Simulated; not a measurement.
# Ru3U, HSE06: a self-consistent calculation at fixed positions

Program: an electronic-structure code (development build), plane waves with its own PAW datasets. The cell matches entry 1538274 of the Crystallography Open Database, at 1.024 times its volume per atom.

## Input

Lengths are in Å, energies in eV and positions fractional. Keys for the starting density, mixing and convergence are left out.

```yaml
crystal:
  lattice:
    - [4.02002479, 0.0, 0.0]
    - [0.0, 4.02002479, 0.0]
    - [0.0, 0.0, 4.02002479]
  atoms:
    - { symbol: Ru, position: [0.0, 0.5, 0.5], spin: 2.0 }
    - { symbol: Ru, position: [0.5, 0.0, 0.5], spin: 2.0 }
    - { symbol: Ru, position: [0.5, 0.5, 0.0], spin: 2.0 }
    - { symbol: U, position: [0.0, 0.0, 0.0], spin: 2.0 }
kpoints:
  mp_grid: { grid: [5, 5, 5], shift: [0, 0, 0] }
magnetization:
  spin_polarized: true
scf:
  occupations: { method: fermi_dirac }
hamiltonian:
  pseudopotentials: { kind: paw }
  xc: hse06
basis:
  ecutwfc: 420
```

## Result

- Free energy: -31732.1895 eV per cell, -7933.0474 eV per atom (its zero depends on the PAW datasets)
- Energy extrapolated to zero smearing: -31732.1593 eV per cell
- Valence electrons: 62
- k-points at the start of the run: 10
- Spin: collinear
- Total spin moment of the cell: about 0.2 μB

Electrons near each atom are the smooth valence density's integral over a sphere (radii in Å: Ru 1.40, U 1.40). The spheres may overlap, only waves up to 11 Å⁻¹ are summed, and the values aren't ionic charges. The spin moments are the program's own, from other spheres that don't overlap.

| Atom | Electrons | Spin moment, μB |
|---|---|---|
| Ru 1 | 15.33 | 0.20 |
| Ru 2 | 15.33 | 0.20 |
| Ru 3 | 15.33 | 0.20 |
| U 4 | 11.10 | -0.37 |

Long-wave Fourier components of the smooth valence density, as the integral over the cell of the density times exp(-iG·r), in electrons:

| h k l | d, Å | Re | Im |
|---|---|---|---|
| 0 0 1 | 4.020 | -3.97 | 0.00 |
| 0 1 0 | 4.020 | -3.97 | 0.00 |
| 1 0 0 | 4.020 | -3.97 | 0.00 |
| 0 1 1 | 2.843 | -4.36 | 0.00 |
| 0 1 -1 | 2.843 | -4.36 | 0.00 |
| 1 0 1 | 2.843 | -4.36 | 0.00 |
| 1 0 -1 | 2.843 | -4.36 | 0.00 |
| 1 1 0 | 2.843 | -4.36 | 0.00 |
| 1 -1 0 | 2.843 | -4.36 | 0.00 |
| 1 1 1 | 2.321 | 24.5 | 0.00 |
| 1 1 -1 | 2.321 | 24.5 | 0.00 |
| 1 -1 1 | 2.321 | 24.5 | 0.00 |
| 1 -1 -1 | 2.321 | 24.5 | 0.00 |
| 0 0 2 | 2.010 | 19.1 | 0.00 |

This state isn't known to be the ground state. An open f shell has many self-consistent states, and a run often ends in a higher one.
